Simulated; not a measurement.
# Eu2Zn10, PBE +U: a self-consistent calculation at fixed positions

Program: an electronic-structure code (development build), plane waves with its own PAW datasets. The cell matches entry 1524570 of the Crystallography Open Database, at 1.005 times its volume per atom.

## Input

Lengths are in Å, energies in eV and positions fractional. Keys for the starting density, mixing and convergence are left out.

```yaml
crystal:
  lattice:
    - [5.46362251, 0.0, 0.0]
    - [-2.73181125, 4.73163333, 0.0]
    - [0.0, 0.0, 8.58512008]
  atoms:
    - { symbol: Eu, position: [0.0, 0.0, 0.0], spin: 7.0 }
    - { symbol: Eu, position: [0.0, 0.0, 0.5], spin: 7.0 }
    - { symbol: Zn, position: [0.5, 0.0, 0.25], spin: 0.0 }
    - { symbol: Zn, position: [0.5, 0.0, 0.75], spin: 0.0 }
    - { symbol: Zn, position: [0.5, 0.5, 0.25], spin: 0.0 }
    - { symbol: Zn, position: [0.5, 0.5, 0.75], spin: 0.0 }
    - { symbol: Zn, position: [0.0, 0.5, 0.25], spin: 0.0 }
    - { symbol: Zn, position: [0.0, 0.5, 0.75], spin: 0.0 }
    - { symbol: Zn, position: [0.3333, 0.6667, 0.0], spin: 0.0 }
    - { symbol: Zn, position: [0.3333, 0.6667, 0.5], spin: 0.0 }
    - { symbol: Zn, position: [0.6666, 0.3333, 0.0], spin: 0.0 }
    - { symbol: Zn, position: [0.6666, 0.3333, 0.5], spin: 0.0 }
kpoints:
  mp_grid: { grid: [4, 4, 2], shift: [0.0, 0.0, 0.0] }
magnetization:
  spin_polarized: true
scf:
  occupations: { method: fermi_dirac }
hamiltonian:
  pseudopotentials: { kind: paw }
  xc: pbe
  hubbard:
    projectors: all-electron-ortho-atomic
    sites: [{ species: Eu, l: f, u_eff: 2.65 }]
basis:
  ecutwfc: 420
```

## Result

- Free energy: -50725.9283 eV per cell, -4227.1607 eV per atom (its zero depends on the PAW datasets)
- Energy extrapolated to zero smearing: -50725.8319 eV per cell
- Valence electrons: 154
- k-points at the start of the run: 14
- Spin: collinear
- Total spin moment of the cell: about 14.4 μB

Electrons near each atom are the smooth valence density's integral over a sphere (radii in Å: Eu 1.40, Zn 1.40). The spheres may overlap, only waves up to 11 Å⁻¹ are summed, and the values aren't ionic charges. The spin moments are the program's own, from other spheres that don't overlap.

| Atom | Electrons | Spin moment, μB |
|---|---|---|
| Eu 1 | 14.82 | 6.86 |
| Eu 2 | 14.82 | 6.86 |
| Zn 3 | 11.32 | 0.01 |
| Zn 4 | 11.32 | 0.01 |
| Zn 5 | 11.32 | 0.01 |
| Zn 6 | 11.32 | 0.01 |
| Zn 7 | 11.32 | 0.01 |
| Zn 8 | 11.32 | 0.01 |
| Zn 9 | 11.40 | 0.01 |
| Zn 10 | 11.40 | 0.01 |
| Zn 11 | 11.40 | 0.01 |
| Zn 12 | 11.40 | 0.01 |

Long-wave Fourier components of the smooth valence density, as its integral over the cell times exp(-iG·r), in electrons:

| h k l | d, Å | Re | Im |
|---|---|---|---|
| 1 0 0 | 4.732 | -14.6 | -0.01 |
| 1 -1 0 | 4.732 | -14.6 | -0.01 |
| 0 1 0 | 4.732 | -14.6 | 0.00 |
| 0 0 2 | 4.293 | 5.12 | 0.00 |
| 1 0 2 | 3.179 | 20.4 | -0.01 |
| 1 0 -2 | 3.179 | 20.4 | -0.01 |
| 1 -1 2 | 3.179 | 20.4 | -0.01 |
| 1 -1 -2 | 3.179 | 20.4 | -0.01 |
| 0 1 2 | 3.179 | 20.4 | 0.00 |
| 0 1 -2 | 3.179 | 20.4 | 0.00 |
| 2 -1 0 | 2.732 | 33.7 | 0.02 |
| 1 1 0 | 2.732 | 33.7 | 0.01 |
| 1 -2 0 | 2.732 | 33.7 | 0.01 |
| 2 0 0 | 2.366 | 44.2 | -0.01 |

This state isn't known to be the ground state.
